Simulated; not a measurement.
# F6FeNb, B3LYP: a self-consistent calculation at fixed positions

Program: an electronic-structure code (development build), plane waves with its own PAW datasets. The cell is strained, with displaced atoms. It was generated, and needn't be a real material.

## Input

Lengths are in Å, energies in eV and positions fractional. Keys for the starting density, mixing and convergence are left out.

```yaml
crystal:
  lattice:
    - [5.48077, 0.07697, -0.035439]
    - [-2.673727, 4.856205, -0.022143]
    - [-2.748835, 1.553243, 4.669517]
  atoms:
    - { symbol: F, position: [0.330051, 0.249331, 0.246167] }
    - { symbol: F, position: [0.739522, 0.834977, 0.253875] }
    - { symbol: F, position: [0.175304, 0.638657, 0.284494] }
    - { symbol: F, position: [0.63221, 0.728346, 0.732608] }
    - { symbol: F, position: [0.285735, 0.183585, 0.752363] }
    - { symbol: F, position: [0.827608, 0.355074, 0.745023] }
    - { symbol: Fe, position: [0.996595, 0.995424, 0.00031] }
    - { symbol: Nb, position: [0.489933, 0.507364, 0.488091] }
kpoints:
  mp_grid: { grid: [2, 2, 2], shift: [0, 0, 0] }
magnetization:
  spin_polarized: false
scf:
  occupations: { method: fermi_dirac }
hamiltonian:
  pseudopotentials: { kind: paw }
  xc: b3lyp
basis:
  ecutwfc: 420
```

## Result

The hybrid ran on the mesh above. Its free energy and density were then corrected to a 4×4×4 mesh, by adding the change that a BLYP run showed between the two meshes.

- Free energy: -13918.5736 eV per cell, -1739.8217 eV per atom (its zero depends on the PAW datasets)
- Valence electrons: 71
- k-points at the start of the run: 8
- Spin: not polarised

Electrons near each atom are the smooth valence density's integral over a sphere (radii in Å: F 0.96, Fe 1.40, Nb 1.40). The spheres may overlap, only waves up to 11 Å⁻¹ are summed, and the values aren't ionic charges.

| Atom | Electrons |
|---|---|
| F 1 | 6.75 |
| F 2 | 6.75 |
| F 3 | 6.82 |
| F 4 | 6.78 |
| F 5 | 6.75 |
| F 6 | 6.76 |
| Fe 7 | 15.13 |
| Nb 8 | 12.00 |

Long-wave Fourier components of the smooth valence density, as its integral over the cell times exp(-iG·r), in electrons:

| h k l | d, Å | Re | Im |
|---|---|---|---|
| 0 0 1 | 4.664 | 2.10 | -0.55 |
| 0 1 0 | 4.642 | 1.30 | 0.17 |
| 1 0 0 | 4.545 | 0.92 | -1.04 |
| 1 -1 -1 | 4.481 | 2.15 | -0.48 |
| 1 0 -1 | 4.016 | 29.3 | 2.30 |
| 0 1 1 | 3.979 | 30.2 | -2.76 |
| 1 -1 0 | 3.910 | 29.3 | 1.43 |
| 0 1 -1 | 2.868 | 11.1 | -0.84 |
| 1 1 0 | 2.837 | 3.36 | 0.53 |
| 1 -1 -2 | 2.816 | 9.50 | 2.04 |
| 1 0 1 | 2.809 | 9.46 | -0.46 |
| 1 -2 -1 | 2.769 | 4.52 | 0.89 |
| 2 -1 -1 | 2.739 | 4.07 | 1.30 |
| 1 1 -1 | 2.447 | -13.1 | -0.47 |

This state isn't known to be the ground state.
